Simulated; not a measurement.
# Eu2Cl4, PBE +U: a self-consistent calculation at fixed positions

Program: an electronic-structure code (development build), plane waves with its own PAW datasets. The cell is a known structure type with other elements put in, at an estimated volume. It was generated, and needn't be a real material.

## Input

Lengths are in Å, energies in eV and positions fractional. Keys for the starting density, mixing and convergence are left out.

```yaml
crystal:
  lattice:
    - [3.51699781, 3.51699781, 0.0]
    - [-3.51699781, 3.51699781, 0.0]
    - [0.0, 0.0, 7.03399561]
  atoms:
    - { symbol: Eu, position: [0.0, 0.0, 0.0], spin: 7.0 }
    - { symbol: Eu, position: [0.5, 0.5, 0.5], spin: 7.0 }
    - { symbol: Cl, position: [0.5, 0.0, 0.25] }
    - { symbol: Cl, position: [0.0, 0.5, 0.75] }
    - { symbol: Cl, position: [0.5, 0.0, 0.75] }
    - { symbol: Cl, position: [0.0, 0.5, 0.25] }
kpoints:
  mp_grid: { grid: [4, 4, 3], shift: [0.5, 0.5, 0.5] }
magnetization:
  spin_polarized: true
scf:
  occupations: { method: gaussian, width: 0.0112 }
hamiltonian:
  pseudopotentials: { kind: paw }
  xc: pbe
  hubbard:
    projectors: all-electron-ortho-atomic
    sites: [{ species: Eu, l: f, u_eff: 5.68 }]
basis:
  ecutwfc: 420
```

## Result

- Free energy: -21865.0874 eV per cell, -3644.1812 eV per atom (its zero depends on the PAW datasets)
- Energy extrapolated to zero smearing: -21865.0874 eV per cell
- Valence electrons: 62
- k-points at the start of the run: 6
- Spin: collinear
- Total spin moment of the cell: about 14.0 μB

Electrons near each atom are the smooth valence density's integral over a sphere (radii in Å: Eu 1.40, Cl 1.28). The spheres may overlap, only waves up to 11 Å⁻¹ are summed, and the values aren't ionic charges. The spin moments are the program's own, from other spheres that don't overlap.

| Atom | Electrons | Spin moment, μB |
|---|---|---|
| Eu 1 | 14.77 | 6.91 |
| Eu 2 | 14.77 | 6.91 |
| Cl 3 | 6.25 | -0.02 |
| Cl 4 | 6.25 | -0.02 |
| Cl 5 | 6.25 | -0.02 |
| Cl 6 | 6.25 | -0.02 |

Long-wave Fourier components of the smooth valence density, as the integral over the cell of the density times exp(-iG·r), in electrons:

| h k l | d, Å | Re | Im |
|---|---|---|---|
| 0 1 1 | 4.061 | 24.2 | 0.00 |
| 0 1 -1 | 4.061 | 24.2 | 0.00 |
| 1 0 1 | 4.061 | 24.2 | 0.00 |
| 1 0 -1 | 4.061 | 24.2 | 0.00 |
| 1 1 0 | 3.517 | 4.83 | 0.00 |
| 1 -1 0 | 3.517 | 4.83 | 0.00 |
| 0 0 2 | 3.517 | 4.83 | 0.00 |
| 0 2 0 | 2.487 | 26.6 | 0.00 |
| 2 0 0 | 2.487 | 26.6 | 0.00 |
| 1 1 2 | 2.487 | 26.6 | 0.00 |
| 1 1 -2 | 2.487 | 26.6 | 0.00 |
| 1 -1 2 | 2.487 | 26.6 | 0.00 |
| 1 -1 -2 | 2.487 | 26.6 | 0.00 |
| 1 2 1 | 2.121 | 13.4 | 0.00 |

This state isn't known to be the ground state.
